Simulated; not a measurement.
# Hg4Bi8S16, a composed functional: a self-consistent calculation at fixed positions

Program: an electronic-structure code (development build), plane waves with its own PAW datasets. The cell is a crystal's, with a point defect. It was generated, and needn't be a real material.

## Input

Lengths are in Å, energies in eV and positions fractional. Keys for the starting density, mixing and convergence are left out.

```yaml
crystal:
  lattice:
    - [0.012971, 7.995248, 0.004476]
    - [6.986991, -1.987495, 0.016909]
    - [-0.48093, 1.991287, -12.102853]
  atoms:
    - { symbol: Hg, position: [0.008143, 0.048578, 0.999627] }
    - { symbol: Hg, position: [0.490344, 0.987578, 0.999536] }
    - { symbol: Hg, position: [0.034543, 0.517752, 0.478418] }
    - { symbol: Hg, position: [0.485686, 0.532961, 0.490663] }
    - { symbol: Bi, position: [0.127653, 0.054503, 0.627534] }
    - { symbol: S, position: [0.635431, 0.097573, 0.628534] }
    - { symbol: Bi, position: [0.389524, 0.906689, 0.376704] }
    - { symbol: Bi, position: [0.897845, 0.908569, 0.368307] }
    - { symbol: Bi, position: [0.184597, 0.588264, 0.852578] }
    - { symbol: Bi, position: [0.691633, 0.575691, 0.856301] }
    - { symbol: Bi, position: [0.343136, 0.442584, 0.149305] }
    - { symbol: Bi, position: [0.823987, 0.453627, 0.147666] }
    - { symbol: Bi, position: [0.331643, 0.285865, 0.919735] }
    - { symbol: S, position: [0.861046, 0.299343, 0.954766] }
    - { symbol: S, position: [0.159117, 0.676499, 0.068551] }
    - { symbol: S, position: [0.652697, 0.71287, 0.042014] }
    - { symbol: S, position: [0.532768, 0.846745, 0.837594] }
    - { symbol: S, position: [0.019699, 0.835424, 0.838412] }
    - { symbol: S, position: [0.012124, 0.141278, 0.173496] }
    - { symbol: S, position: [0.468834, 0.142557, 0.173081] }
    - { symbol: S, position: [0.343664, 0.815597, 0.582483] }
    - { symbol: S, position: [0.770201, 0.808141, 0.562559] }
    - { symbol: S, position: [0.177951, 0.207542, 0.433433] }
    - { symbol: S, position: [0.683538, 0.16652, 0.432446] }
    - { symbol: S, position: [0.417517, 0.373186, 0.693745] }
    - { symbol: S, position: [0.953842, 0.390527, 0.672993] }
    - { symbol: S, position: [0.107885, 0.66911, 0.322459] }
    - { symbol: S, position: [0.568461, 0.637858, 0.32791] }
kpoints:
  mp_grid: { grid: [3, 3, 2], shift: [0.5, 0.0, 0.5] }
magnetization:
  spin_polarized: false
scf:
  occupations: { method: cold, width: 0.0179 }
  lower_state_search: "off"
hamiltonian:
  pseudopotentials: { kind: paw }
  xc: { exchange: { rpbe: 0.14, b88: 0.86 }, correlation: lyp }
basis:
  ecutwfc: 420
```

## Result

- Free energy: -169218.5817 eV per cell, -6043.5208 eV per atom (its zero depends on the PAW datasets)
- Energy extrapolated to zero smearing: -169218.5815 eV per cell
- Valence electrons: 296
- k-points at the start of the run: 9
- Spin: not polarised

Electrons near each atom are the smooth valence density's integral over a sphere (radii in Å: Hg 1.40, Bi 1.40, S 1.32). The spheres may overlap, only waves up to 11 Å⁻¹ are summed, and the values aren't ionic charges.

| Atom | Electrons |
|---|---|
| Hg 1 | 18.90 |
| Hg 2 | 18.87 |
| Hg 3 | 18.71 |
| Hg 4 | 18.78 |
| Bi 5 | 12.64 |
| S 6 | 4.89 |
| Bi 7 | 12.77 |
| Bi 8 | 12.75 |
| Bi 9 | 12.76 |
| Bi 10 | 12.82 |
| Bi 11 | 12.74 |
| Bi 12 | 12.64 |
| Bi 13 | 13.01 |
| S 14 | 5.34 |
| S 15 | 5.29 |
| S 16 | 5.36 |
| S 17 | 5.50 |
| S 18 | 5.41 |
| S 19 | 5.47 |
| S 20 | 5.37 |
| S 21 | 5.29 |
| S 22 | 5.24 |
| S 23 | 5.28 |
| S 24 | 5.18 |
| S 25 | 5.17 |
| S 26 | 5.14 |
| S 27 | 5.58 |
| S 28 | 5.61 |

Long-wave Fourier components of the smooth valence density, as its integral over the cell times exp(-iG·r), in electrons:

| h k l | d, Å | Re | Im |
|---|---|---|---|
| 0 0 1 | 12.103 | 10.5 | -5.22 |
| 1 0 0 | 7.613 | -0.45 | -22.8 |
| 0 1 0 | 6.984 | -11.0 | 7.17 |
| 1 0 1 | 6.910 | 0.94 | 2.46 |
| 0 1 -1 | 6.164 | 12.5 | -16.5 |
| 1 0 -1 | 6.061 | -10.7 | 1.39 |
| 0 0 2 | 6.051 | 62.9 | 22.6 |
| 1 -1 0 | 5.990 | 14.0 | 6.94 |
| 0 1 1 | 5.941 | 14.9 | -19.4 |
| 1 -1 1 | 5.721 | 6.10 | 2.62 |
| 1 0 2 | 5.111 | -1.61 | -9.87 |
| 1 -1 -1 | 5.074 | 0.11 | -11.8 |
| 0 1 -2 | 4.673 | 41.1 | -2.16 |
| 1 -1 2 | 4.618 | -1.67 | 12.2 |

This state isn't known to be the ground state.
